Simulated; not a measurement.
# Sr2BiSbO6, PBE: a self-consistent calculation at fixed positions

Program: an electronic-structure code (development build), plane waves with its own PAW datasets. The cell is a known structure type with other elements put in, at an estimated volume. It was generated, and needn't be a real material.

## Input

Lengths are in Å, energies in eV and positions fractional. Keys for the starting density, mixing and convergence are left out.

```yaml
crystal:
  lattice:
    - [-4.242507, 4.242527, 0.0]
    - [4.242507, 0.0, 4.242527]
    - [4.242507, 4.242527, 0.0]
  atoms:
    - { symbol: Sr, position: [0.25, 0.5, 0.25] }
    - { symbol: Sr, position: [0.75, 0.5, 0.75] }
    - { symbol: Bi, position: [0.0, 0.0, 0.0] }
    - { symbol: Sb, position: [0.5, 0.0, 0.5] }
    - { symbol: O, position: [0.73129, 0.0, 0.26871] }
    - { symbol: O, position: [0.26871, 0.0, 0.26871] }
    - { symbol: O, position: [0.26871, 0.0, 0.73129] }
    - { symbol: O, position: [0.73129, 0.0, 0.73129] }
    - { symbol: O, position: [0.26871, 0.53742, 0.73129] }
    - { symbol: O, position: [0.73129, 0.46258, 0.26871] }
kpoints:
  mp_grid: { grid: [4, 4, 4], shift: [0.0, 0.0, 0.0] }
magnetization:
  spin_polarized: false
scf:
  occupations: { method: fermi_dirac }
  lower_state_search: "off"
hamiltonian:
  pseudopotentials: { kind: paw }
  xc: pbe
basis:
  ecutwfc: 420
```

## Result

- Free energy: -29378.3740 eV per cell, -2937.8374 eV per atom (its zero depends on the PAW datasets)
- Energy extrapolated to zero smearing: -29378.3740 eV per cell
- Valence electrons: 86
- k-points at the start of the run: 8
- Spin: not polarised

Electrons near each atom are the smooth valence density's integral over a sphere (radii in Å: Sr 1.40, Bi 1.40, Sb 1.40, O 0.95). The spheres may overlap, only waves up to 11 Å⁻¹ are summed, and the values aren't ionic charges.

| Atom | Electrons |
|---|---|
| Sr 1 | 7.92 |
| Sr 2 | 7.92 |
| Bi 3 | 12.78 |
| Sb 4 | 14.17 |
| O 5 | 5.71 |
| O 6 | 5.71 |
| O 7 | 5.71 |
| O 8 | 5.71 |
| O 9 | 5.71 |
| O 10 | 5.71 |

Long-wave Fourier components of the smooth valence density, as the integral over the cell of the density times exp(-iG·r), in electrons:

| h k l | d, Å | Re | Im |
|---|---|---|---|
| 0 0 1 | 4.899 | -4.29 | 0.00 |
| 0 1 1 | 4.899 | -4.29 | 0.00 |
| 1 0 0 | 4.899 | -4.29 | 0.00 |
| 1 -1 0 | 4.899 | -4.29 | 0.00 |
| 0 1 0 | 4.242 | 19.5 | 0.00 |
| 1 0 1 | 4.242 | 19.5 | 0.00 |
| 1 -1 -1 | 4.242 | 19.5 | 0.00 |
| 0 1 2 | 3.000 | 17.1 | 0.00 |
| 1 0 -1 | 3.000 | 17.1 | 0.00 |
| 1 1 1 | 3.000 | 17.1 | 0.00 |
| 1 -2 -1 | 3.000 | 17.1 | 0.00 |
| 1 -1 1 | 3.000 | 17.1 | 0.00 |
| 2 -1 0 | 3.000 | 17.1 | 0.00 |
| 0 1 -1 | 2.558 | -0.17 | 0.00 |

This state isn't known to be the ground state.
